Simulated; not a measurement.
# Ag2Ge2Pr, r2SCAN: a self-consistent calculation at fixed positions

Program: an electronic-structure code (development build), plane waves with its own PAW datasets. The cell is a known structure type with other elements put in, at an estimated volume. It was generated, and needn't be a real material.

## Input

Lengths are in Å, energies in eV and positions fractional. Keys for the starting density, mixing and convergence are left out.

```yaml
crystal:
  lattice:
    - [0.0, 4.464972, 0.0]
    - [4.464972, 0.0, 0.0]
    - [2.232486, 2.232486, -5.635352]
  atoms:
    - { symbol: Ag, position: [0.75, 0.25, 0.5] }
    - { symbol: Ag, position: [0.25, 0.75, 0.5] }
    - { symbol: Ge, position: [0.389, 0.389, 0.222] }
    - { symbol: Ge, position: [0.611, 0.611, 0.778] }
    - { symbol: Pr, position: [0.0, 0.0, 0.0] }
kpoints:
  mp_grid: { grid: [4, 4, 3], shift: [0.5, 0.5, 0.0] }
magnetization:
  spin_polarized: false
scf:
  occupations: { method: fermi_dirac }
hamiltonian:
  pseudopotentials: { kind: paw }
  xc: r2scan
basis:
  ecutwfc: 500
```

## Result

- Free energy: -30763.0159 eV per cell, -6152.6032 eV per atom (its zero depends on the PAW datasets)
- Energy extrapolated to zero smearing: -30762.8345 eV per cell
- Valence electrons: 79
- k-points at the start of the run: 24 (the crystal's symmetry wasn't imposed)
- Spin: not polarised

Electrons near each atom are the smooth valence density's integral over a sphere (radii in Å: Ag 1.40, Ge 1.40, Pr 1.40). The spheres may overlap, only waves up to 11 Å⁻¹ are summed, and the values aren't ionic charges.

| Atom | Electrons |
|---|---|
| Ag 1 | 18.08 |
| Ag 2 | 18.08 |
| Ge 3 | 12.96 |
| Ge 4 | 12.96 |
| Pr 5 | 10.29 |

Long-wave Fourier components of the smooth valence density, as its integral over the cell times exp(-iG·r), in electrons:

| h k l | d, Å | Re | Im |
|---|---|---|---|
| 0 0 1 | 5.635 | -19.3 | 0.00 |
| 0 1 0 | 4.151 | -9.42 | 0.00 |
| 0 1 1 | 4.151 | -9.41 | 0.00 |
| 1 0 0 | 4.151 | -9.42 | 0.00 |
| 1 0 1 | 4.151 | -9.41 | 0.00 |
| 1 1 1 | 3.157 | -0.43 | 0.00 |
| 1 -1 0 | 3.157 | -0.45 | 0.00 |
| 0 1 2 | 2.875 | 14.7 | 0.00 |
| 0 1 -1 | 2.875 | 14.6 | 0.00 |
| 1 0 2 | 2.875 | 14.6 | 0.00 |
| 1 0 -1 | 2.875 | 14.7 | 0.00 |
| 0 0 2 | 2.818 | 11.6 | 0.00 |
| 1 1 0 | 2.754 | 31.8 | 0.00 |
| 1 1 2 | 2.754 | 31.8 | 0.00 |

This state isn't known to be the ground state.
